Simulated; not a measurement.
# Gd2Hg2, a composed functional: a self-consistent calculation at fixed positions

Program: an electronic-structure code (development build), plane waves with its own PAW datasets. The cell matches entry 1523855 of the Crystallography Open Database, at 0.998 times its volume per atom.

## Input

Lengths are in Å, energies in eV and positions fractional. Keys for the starting density, mixing and convergence are left out.

```yaml
crystal:
  lattice:
    - [3.716953, 0.0, 0.0]
    - [0.0, 7.433906, 0.0]
    - [0.0, 0.0, 3.716953]
  atoms:
    - { symbol: Gd, position: [0.0, 0.0, 0.0], spin: 7.0 }
    - { symbol: Gd, position: [0.0, 0.5, 0.0], spin: 7.0 }
    - { symbol: Hg, position: [0.5, 0.25, 0.5] }
    - { symbol: Hg, position: [0.5, 0.75, 0.5] }
kpoints:
  mp_grid: { grid: [5, 3, 5], shift: [0.5, 0.0, 0.5] }
magnetization:
  spin_polarized: true
scf:
  occupations: { method: fermi_dirac }
hamiltonian:
  pseudopotentials: { kind: paw }
  xc: { exchange: b88, correlation: lyp }
basis:
  ecutwfc: 420
```

## Result

- Free energy: -46390.3647 eV per cell, -11597.5912 eV per atom (its zero depends on the PAW datasets)
- Energy extrapolated to zero smearing: -46390.2567 eV per cell
- Valence electrons: 76
- k-points at the start of the run: 12
- Spin: collinear
- Total spin moment of the cell: about 14.4 μB

Electrons near each atom are the smooth valence density's integral over a sphere (radii in Å: Gd 1.40, Hg 1.40). The spheres may overlap, only waves up to 11 Å⁻¹ are summed, and the values aren't ionic charges. The spin moments are the program's own, from other spheres that don't overlap.

| Atom | Electrons | Spin moment, μB |
|---|---|---|
| Gd 1 | 15.73 | 6.99 |
| Gd 2 | 15.73 | 6.99 |
| Hg 3 | 18.73 | 0.02 |
| Hg 4 | 18.73 | 0.02 |

Long-wave Fourier components of the smooth valence density, as its integral over the cell times exp(-iG·r), in electrons:

| h k l | d, Å | Re | Im |
|---|---|---|---|
| 0 0 1 | 3.717 | -4.77 | 0.00 |
| 0 2 0 | 3.717 | -4.78 | 0.00 |
| 1 0 0 | 3.717 | -4.77 | 0.00 |
| 0 2 1 | 2.628 | 40.4 | 0.00 |
| 0 2 -1 | 2.628 | 40.4 | 0.00 |
| 1 0 1 | 2.628 | 40.4 | 0.00 |
| 1 0 -1 | 2.628 | 40.4 | 0.00 |
| 1 2 0 | 2.628 | 40.4 | 0.00 |
| 1 -2 0 | 2.628 | 40.4 | 0.00 |
| 1 2 1 | 2.146 | -2.40 | 0.00 |
| 1 2 -1 | 2.146 | -2.40 | 0.00 |
| 1 -2 1 | 2.146 | -2.40 | 0.00 |
| 1 -2 -1 | 2.146 | -2.40 | 0.00 |
| 0 0 2 | 1.859 | 25.1 | 0.00 |

This state isn't known to be the ground state.
